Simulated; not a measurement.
# SiPd2Y, a composed functional: a self-consistent calculation at fixed positions

Program: an electronic-structure code (development build), plane waves with its own PAW datasets. The cell is a known structure type with other elements put in, at an estimated volume. It was generated, and needn't be a real material.

## Input

Lengths are in Å, energies in eV and positions fractional. Keys for the starting density, mixing and convergence are left out.

```yaml
crystal:
  lattice:
    - [0.0, 3.251062, 3.251062]
    - [3.251062, 0.0, 3.251062]
    - [3.251062, 3.251062, 0.0]
  atoms:
    - { symbol: Si, position: [0.0, 0.0, 0.0] }
    - { symbol: Pd, position: [0.25, 0.25, 0.25] }
    - { symbol: Pd, position: [0.75, 0.75, 0.75] }
    - { symbol: "Y", position: [0.5, 0.5, 0.5] }
kpoints:
  mp_grid: { grid: [5, 5, 5], shift: [0.0, 0.0, 0.0] }
magnetization:
  spin_polarized: false
scf:
  occupations: { method: fermi_dirac }
  lower_state_search: "off"
hamiltonian:
  pseudopotentials: { kind: paw }
  xc: { exchange: rpbe, correlation: none }
basis:
  ecutwfc: 420
```

## Result

- Free energy: -18254.9142 eV per cell, -4563.7285 eV per atom (its zero depends on the PAW datasets)
- Energy extrapolated to zero smearing: -18254.8760 eV per cell
- Valence electrons: 51
- k-points at the start of the run: 10
- Spin: not polarised

Electrons near each atom are the smooth valence density's integral over a sphere (radii in Å: Si 1.40, Pd 1.40, Y 1.40). The spheres may overlap, only waves up to 11 Å⁻¹ are summed, and the values aren't ionic charges.

| Atom | Electrons |
|---|---|
| Si 1 | 3.20 |
| Pd 2 | 17.41 |
| Pd 3 | 17.41 |
| Y 4 | 9.09 |

Long-wave Fourier components of the smooth valence density, as the integral over the cell of the density times exp(-iG·r), in electrons:

| h k l | d, Å | Re | Im |
|---|---|---|---|
| 0 1 0 | 3.754 | -4.81 | 0.00 |
| 1 0 0 | 3.754 | -4.81 | 0.00 |
| 0 0 1 | 3.754 | -4.81 | 0.00 |
| 1 1 1 | 3.754 | -4.81 | 0.00 |
| 0 1 1 | 3.251 | -17.7 | 0.00 |
| 1 0 1 | 3.251 | -17.7 | 0.00 |
| 1 1 0 | 3.251 | -17.7 | 0.00 |
| 1 -1 0 | 2.299 | 21.8 | 0.00 |
| 0 1 -1 | 2.299 | 21.8 | 0.00 |
| 1 0 -1 | 2.299 | 21.8 | 0.00 |
| 1 2 1 | 2.299 | 21.8 | 0.00 |
| 2 1 1 | 2.299 | 21.8 | 0.00 |
| 1 1 2 | 2.299 | 21.8 | 0.00 |
| 0 2 1 | 1.960 | -2.75 | 0.00 |

This state isn't known to be the ground state.
